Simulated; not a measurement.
# Mo2S4, r2SCAN: a self-consistent calculation at fixed positions

Program: an electronic-structure code (development build), plane waves with its own PAW datasets. The cell matches entry 1010993 of the Crystallography Open Database, at 1.027 times its volume per atom.

## Input

Lengths are in Å, energies in eV and positions fractional. Keys for the starting density, mixing and convergence are left out.

```yaml
crystal:
  lattice:
    - [1.589181, 2.752542, 0.0]
    - [-1.589181, 2.752542, 0.0]
    - [0.0, 0.0, 12.410744]
  atoms:
    - { symbol: Mo, position: [0.3333, 0.3334, 0.25] }
    - { symbol: Mo, position: [0.6666, 0.6667, 0.75] }
    - { symbol: S, position: [0.3333, 0.3334, 0.621] }
    - { symbol: S, position: [0.6666, 0.6667, 0.121] }
    - { symbol: S, position: [0.3333, 0.3334, 0.879] }
    - { symbol: S, position: [0.6667, 0.6667, 0.379] }
kpoints:
  mp_grid: { grid: [6, 6, 2], shift: [0.0, 0.0, 0.0] }
magnetization:
  spin_polarized: false
scf:
  occupations: { method: fermi_dirac }
  lower_state_search: "off"
hamiltonian:
  pseudopotentials: { kind: paw }
  xc: r2scan
basis:
  ecutwfc: 500
```

## Result

- Free energy: -13564.2041 eV per cell, -2260.7007 eV per atom (its zero depends on the PAW datasets)
- Energy extrapolated to zero smearing: -13564.2037 eV per cell
- Valence electrons: 52
- k-points at the start of the run: 40
- Spin: not polarised

Electrons near each atom are the smooth valence density's integral over a sphere (radii in Å: Mo 1.40, S 1.32). The spheres may overlap, only waves up to 11 Å⁻¹ are summed, and the values aren't ionic charges.

| Atom | Electrons |
|---|---|
| Mo 1 | 12.82 |
| Mo 2 | 12.82 |
| S 3 | 5.45 |
| S 4 | 5.45 |
| S 5 | 5.45 |
| S 6 | 5.45 |

Long-wave Fourier components of the smooth valence density, as its integral over the cell times exp(-iG·r), in electrons:

| h k l | d, Å | Re | Im |
|---|---|---|---|
| 0 0 2 | 6.205 | -22.8 | 0.00 |
| 0 0 4 | 3.103 | 4.99 | 0.00 |
| 0 1 0 | 2.752 | -11.5 | 0.00 |
| 1 0 0 | 2.752 | -11.5 | 0.00 |
| 1 1 0 | 2.752 | -11.5 | 0.00 |
| 0 1 1 | 2.687 | -6.67 | 0.00 |
| 0 1 -1 | 2.687 | 6.67 | 0.00 |
| 1 0 1 | 2.687 | -6.67 | 0.00 |
| 1 0 -1 | 2.687 | 6.67 | 0.00 |
| 1 1 1 | 2.687 | 6.67 | 0.00 |
| 1 1 -1 | 2.687 | -6.67 | 0.00 |
| 0 1 2 | 2.516 | 6.02 | 0.00 |
| 0 1 -2 | 2.516 | 6.02 | 0.00 |
| 1 0 2 | 2.516 | 6.01 | 0.00 |

This state isn't known to be the ground state.
